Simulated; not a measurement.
# Tm2Ce2S6, PBE: a self-consistent calculation at fixed positions

Program: an electronic-structure code (development build), plane waves with its own PAW datasets. The cell is a known structure type with other elements put in, at an estimated volume. It was generated, and needn't be a real material.

## Input

Lengths are in Å, energies in eV and positions fractional. Keys for the starting density, mixing and convergence are left out.

```yaml
crystal:
  lattice:
    - [3.93833563, 0.0, 0.0]
    - [1.96916731, -6.39438722, 0.0]
    - [0.0, 0.0, -9.67600657]
  atoms:
    - { symbol: Tm, position: [0.0, 0.0, 0.0] }
    - { symbol: Tm, position: [0.0, 0.0, 0.5] }
    - { symbol: Ce, position: [0.74821, 0.50358, 0.75] }
    - { symbol: Ce, position: [0.25179, 0.49642, 0.25] }
    - { symbol: S, position: [0.08601, 0.82798, 0.75] }
    - { symbol: S, position: [0.91399, 0.17202, 0.25] }
    - { symbol: S, position: [0.35619, 0.28762, 0.93755] }
    - { symbol: S, position: [0.64381, 0.71238, 0.43755] }
    - { symbol: S, position: [0.64381, 0.71238, 0.06245] }
    - { symbol: S, position: [0.35619, 0.28762, 0.56245] }
kpoints:
  mp_grid: { grid: [5, 3, 2], shift: [0.5, 0.0, 0.5] }
magnetization:
  spin_polarized: true
scf:
  occupations: { method: fermi_dirac }
hamiltonian:
  pseudopotentials: { kind: paw }
  xc: pbe
basis:
  ecutwfc: 420
```

## Result

- Free energy: -44406.6359 eV per cell, -4440.6636 eV per atom (its zero depends on the PAW datasets)
- Energy extrapolated to zero smearing: -44406.2697 eV per cell
- Valence electrons: 106
- k-points at the start of the run: 8
- Spin: collinear
- Total spin moment of the cell: about 2.1 μB

Electrons near each atom are the smooth valence density's integral over a sphere (radii in Å: Tm 1.40, Ce 1.40, S 1.32). The spheres may overlap, only waves up to 11 Å⁻¹ are summed, and the values aren't ionic charges. The spin moments are the program's own, from other spheres that don't overlap.

| Atom | Electrons | Spin moment, μB |
|---|---|---|
| Tm 1 | 20.83 | 1.56 |
| Tm 2 | 20.83 | 1.56 |
| Ce 3 | 9.17 | -0.65 |
| Ce 4 | 9.17 | -0.65 |
| S 5 | 5.42 | 0.04 |
| S 6 | 5.42 | 0.04 |
| S 7 | 5.32 | 0.04 |
| S 8 | 5.32 | 0.04 |
| S 9 | 5.32 | 0.04 |
| S 10 | 5.32 | 0.04 |

Long-wave Fourier components of the smooth valence density, as the integral over the cell of the density times exp(-iG·r), in electrons:

| h k l | d, Å | Re | Im |
|---|---|---|---|
| 0 1 0 | 6.394 | 22.6 | 0.00 |
| 0 1 1 | 5.335 | -1.74 | 0.00 |
| 0 1 -1 | 5.335 | 1.74 | 0.00 |
| 0 0 2 | 4.838 | 26.4 | 0.00 |
| 0 1 2 | 3.858 | 42.2 | 0.00 |
| 0 1 -2 | 3.858 | 42.2 | 0.00 |
| 1 0 0 | 3.764 | 32.1 | 0.00 |
| 1 1 0 | 3.764 | 32.1 | 0.00 |
| 1 0 1 | 3.508 | -3.78 | 0.00 |
| 1 0 -1 | 3.508 | 3.78 | 0.00 |
| 1 1 1 | 3.508 | 3.78 | 0.00 |
| 1 1 -1 | 3.508 | -3.78 | 0.00 |
| 0 2 0 | 3.197 | 28.7 | 0.00 |
| 0 2 1 | 3.036 | -5.99 | 0.00 |

This state isn't known to be the ground state. An open f shell has many self-consistent states, and a run often ends in a higher one.
